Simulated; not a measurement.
# Mg6Ce2, PBE: a self-consistent calculation at fixed positions

Program: an electronic-structure code (development build), plane waves with its own PAW datasets. The cell is strained, with displaced atoms. It was generated, and needn't be a real material.

## Input

Lengths are in Å, energies in eV and positions fractional. Keys for the starting density, mixing and convergence are left out.

```yaml
crystal:
  lattice:
    - [-3.797, 0.015663, 3.781462]
    - [3.825229, 0.143461, 3.809692]
    - [0.127798, 7.687668, 0.159123]
  atoms:
    - { symbol: Mg, position: [0.017552, 0.490078, 0.241876] }
    - { symbol: Mg, position: [0.523272, 0.00901, 0.778385] }
    - { symbol: Mg, position: [0.017525, 0.530588, 0.745172] }
    - { symbol: Mg, position: [0.461393, 0.942173, 0.232893] }
    - { symbol: Mg, position: [0.001478, 0.958677, 0.500646] }
    - { symbol: Mg, position: [0.517451, 0.5211, 0.981201] }
    - { symbol: Ce, position: [0.001317, 0.035686, 0.016674] }
    - { symbol: Ce, position: [0.491606, 0.498957, 0.531863] }
kpoints:
  mp_grid: { grid: [4, 4, 3], shift: [0.5, 0.5, 0.5] }
magnetization:
  spin_polarized: false
scf:
  occupations: { method: fermi_dirac }
  lower_state_search: "off"
hamiltonian:
  pseudopotentials: { kind: paw }
  xc: pbe
basis:
  ecutwfc: 420
```

## Result

- Free energy: -24693.4311 eV per cell, -3086.6789 eV per atom (its zero depends on the PAW datasets)
- Energy extrapolated to zero smearing: -24693.1062 eV per cell
- Valence electrons: 84
- k-points at the start of the run: 24
- Spin: not polarised

Electrons near each atom are the smooth valence density's integral over a sphere (radii in Å: Mg 1.40, Ce 1.40). The spheres may overlap, only waves up to 11 Å⁻¹ are summed, and the values aren't ionic charges.

| Atom | Electrons |
|---|---|
| Mg 1 | 8.87 |
| Mg 2 | 8.91 |
| Mg 3 | 8.94 |
| Mg 4 | 8.90 |
| Mg 5 | 8.79 |
| Mg 6 | 8.83 |
| Ce 7 | 9.35 |
| Ce 8 | 9.32 |

Long-wave Fourier components of the smooth valence density, as its integral over the cell times exp(-iG·r), in electrons:

| h k l | d, Å | Re | Im |
|---|---|---|---|
| 0 0 1 | 7.679 | 2.93 | 2.02 |
| 0 1 0 | 5.393 | -0.83 | 5.14 |
| 1 0 0 | 5.359 | 0.32 | -2.41 |
| 0 1 1 | 4.528 | 1.62 | -5.21 |
| 1 0 1 | 4.407 | -7.20 | -1.97 |
| 1 0 -1 | 4.382 | -0.88 | 4.52 |
| 0 1 -1 | 4.308 | -0.83 | 0.12 |
| 0 0 2 | 3.840 | -3.11 | -2.30 |
| 1 -1 0 | 3.809 | -3.24 | 2.11 |
| 1 1 0 | 3.793 | -1.80 | -1.20 |
| 1 -1 -1 | 3.459 | -4.28 | 1.99 |
| 1 1 1 | 3.458 | -9.89 | -4.87 |
| 1 -1 1 | 3.369 | 0.10 | 4.72 |
| 1 1 -1 | 3.346 | 5.35 | -6.03 |

This state isn't known to be the ground state.
